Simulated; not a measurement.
# F10Ag2B2, PBE: a self-consistent calculation at fixed positions

Program: an electronic-structure code (development build), plane waves with its own PAW datasets. The cell is disordered. It was generated, and needn't be a real material.

## Input

Lengths are in Å, energies in eV and positions fractional. Keys for the starting density, mixing and convergence are left out.

```yaml
crystal:
  lattice:
    - [6.849067, -0.671517, -0.124739]
    - [0.154564, 4.563788, -2.557065]
    - [-0.865737, 3.962381, 4.24126]
  atoms:
    - { symbol: F, position: [0.350172, 0.684603, 0.756543] }
    - { symbol: F, position: [0.944837, 0.081335, 0.170949] }
    - { symbol: F, position: [0.176766, 0.855751, 0.420367] }
    - { symbol: F, position: [0.367469, 0.573104, 0.408227] }
    - { symbol: F, position: [0.764894, 0.788621, 0.929412] }
    - { symbol: F, position: [0.725108, 0.370216, 0.07655] }
    - { symbol: F, position: [0.959994, 0.949848, 0.559855] }
    - { symbol: F, position: [0.55721, 0.422428, 0.729333] }
    - { symbol: F, position: [0.513998, 0.774232, 0.074728] }
    - { symbol: F, position: [0.055297, 0.573087, 0.237266] }
    - { symbol: Ag, position: [0.560168, 0.035934, 0.469093] }
    - { symbol: Ag, position: [0.949315, 0.418168, 0.681662] }
    - { symbol: B, position: [0.286727, 0.397812, 0.086693] }
    - { symbol: B, position: [0.198771, 0.937533, 0.026869] }
kpoints:
  mp_grid: { grid: [3, 4, 3], shift: [0.5, 0.0, 0.0] }
magnetization:
  spin_polarized: false
scf:
  occupations: { method: gaussian, width: 0.197 }
  lower_state_search: "off"
hamiltonian:
  pseudopotentials: { kind: paw }
  xc: pbe
basis:
  ecutwfc: 420
```

## Result

- Free energy: -23542.5214 eV per cell, -1681.6087 eV per atom (its zero depends on the PAW datasets)
- Energy extrapolated to zero smearing: -23542.3594 eV per cell
- Valence electrons: 114
- k-points at the start of the run: 19
- Spin: not polarised

Electrons near each atom are the smooth valence density's integral over a sphere (radii in Å: F 0.96, Ag 1.40, B 1.15). The spheres may overlap, only waves up to 11 Å⁻¹ are summed, and the values aren't ionic charges.

| Atom | Electrons |
|---|---|
| F 1 | 6.46 |
| F 2 | 6.42 |
| F 3 | 6.43 |
| F 4 | 6.46 |
| F 5 | 6.41 |
| F 6 | 6.38 |
| F 7 | 6.48 |
| F 8 | 6.43 |
| F 9 | 6.45 |
| F 10 | 6.48 |
| Ag 11 | 17.57 |
| Ag 12 | 17.58 |
| B 13 | 1.76 |
| B 14 | 1.72 |

Long-wave Fourier components of the smooth valence density, as its integral over the cell times exp(-iG·r), in electrons:

| h k l | d, Å | Re | Im |
|---|---|---|---|
| 1 0 0 | 6.705 | 0.83 | 8.87 |
| 0 0 1 | 5.568 | -15.8 | 3.71 |
| 0 1 0 | 5.092 | -3.97 | 8.35 |
| 1 0 -1 | 4.842 | 9.09 | 5.83 |
| 0 1 1 | 4.271 | -7.40 | -11.8 |
| 1 1 0 | 4.066 | 6.25 | -2.48 |
| 1 -1 0 | 4.044 | -22.1 | 11.4 |
| 1 -1 -1 | 3.906 | 17.3 | 1.55 |
| 1 0 1 | 3.882 | -5.29 | 10.7 |
| 0 1 -1 | 3.393 | -14.3 | 18.1 |
| 1 1 1 | 3.360 | 10.6 | -16.6 |
| 2 0 0 | 3.353 | 25.6 | 2.48 |
| 1 1 -1 | 3.212 | -8.14 | -9.65 |
| 2 0 -1 | 3.202 | -7.18 | -1.35 |

This state isn't known to be the ground state.
